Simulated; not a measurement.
# O2Sb4Ba4Au4, a composed functional: a self-consistent calculation at fixed positions

Program: an electronic-structure code (development build), plane waves with its own PAW datasets. The cell is a known structure type with other elements put in, at an estimated volume. It was generated, and needn't be a real material.

## Input

Lengths are in Å, energies in eV and positions fractional. Keys for the starting density, mixing and convergence are left out.

```yaml
crystal:
  lattice:
    - [4.805393, 0.0, 0.0]
    - [-2.402696, 4.161592, 0.0]
    - [0.0, 0.0, 20.445874]
  atoms:
    - { symbol: O, position: [0.3333, 0.6667, 0.75] }
    - { symbol: O, position: [0.6666, 0.3333, 0.25] }
    - { symbol: Sb, position: [0.3333, 0.6667, 0.3873] }
    - { symbol: Sb, position: [0.6666, 0.3333, 0.8873] }
    - { symbol: Sb, position: [0.3333, 0.6667, 0.1127] }
    - { symbol: Sb, position: [0.6667, 0.3334, 0.6127] }
    - { symbol: Ba, position: [0.0, 0.0, 0.25] }
    - { symbol: Ba, position: [0.0, 0.0, 0.75] }
    - { symbol: Ba, position: [0.0, 0.0, 0.0] }
    - { symbol: Ba, position: [0.0, 0.0, 0.5] }
    - { symbol: Au, position: [0.3333, 0.6667, 0.6495] }
    - { symbol: Au, position: [0.6666, 0.3333, 0.1495] }
    - { symbol: Au, position: [0.3333, 0.6667, 0.8505] }
    - { symbol: Au, position: [0.6667, 0.3334, 0.3505] }
kpoints:
  mp_grid: { grid: [4, 4, 1], shift: [0.0, 0.0, 0.5] }
magnetization:
  spin_polarized: false
scf:
  occupations: { method: fermi_dirac }
  lower_state_search: "off"
hamiltonian:
  pseudopotentials: { kind: paw }
  xc: { exchange: { rpw86: 0.58, rpbe: 0.42 }, correlation: pbesol }
basis:
  ecutwfc: 420
```

## Result

- Free energy: -104117.5745 eV per cell, -7436.9696 eV per atom (its zero depends on the PAW datasets)
- Energy extrapolated to zero smearing: -104117.4704 eV per cell
- Valence electrons: 188
- k-points at the start of the run: 10
- Spin: not polarised

Electrons near each atom are the smooth valence density's integral over a sphere (radii in Å: O 0.95, Sb 1.40, Ba 1.40, Au 1.40). The spheres may overlap, only waves up to 11 Å⁻¹ are summed, and the values aren't ionic charges.

| Atom | Electrons |
|---|---|
| O 1 | 5.66 |
| O 2 | 5.66 |
| Sb 3 | 13.10 |
| Sb 4 | 13.10 |
| Sb 5 | 13.10 |
| Sb 6 | 13.10 |
| Ba 7 | 7.37 |
| Ba 8 | 7.37 |
| Ba 9 | 7.33 |
| Ba 10 | 7.33 |
| Au 11 | 17.88 |
| Au 12 | 17.88 |
| Au 13 | 17.88 |
| Au 14 | 17.88 |

Long-wave Fourier components of the smooth valence density, as its integral over the cell times exp(-iG·r), in electrons:

| h k l | d, Å | Re | Im |
|---|---|---|---|
| 0 0 2 | 10.223 | -25.1 | 0.00 |
| 0 0 4 | 5.112 | -61.5 | 0.00 |
| 1 0 0 | 4.162 | -35.1 | -0.01 |
| 1 -1 0 | 4.162 | -35.1 | -0.02 |
| 0 1 0 | 4.162 | -35.1 | 0.01 |
| 1 0 1 | 4.078 | 24.6 | 0.00 |
| 1 0 -1 | 4.078 | -24.6 | -0.01 |
| 1 -1 1 | 4.078 | -24.6 | -0.01 |
| 1 -1 -1 | 4.078 | 24.6 | 0.01 |
| 0 1 1 | 4.078 | -24.6 | 0.00 |
| 0 1 -1 | 4.078 | 24.6 | -0.01 |
| 1 0 2 | 3.854 | 10.0 | 0.00 |
| 1 0 -2 | 3.854 | 10.0 | 0.00 |
| 1 -1 2 | 3.854 | 10.0 | 0.00 |

This state isn't known to be the ground state.
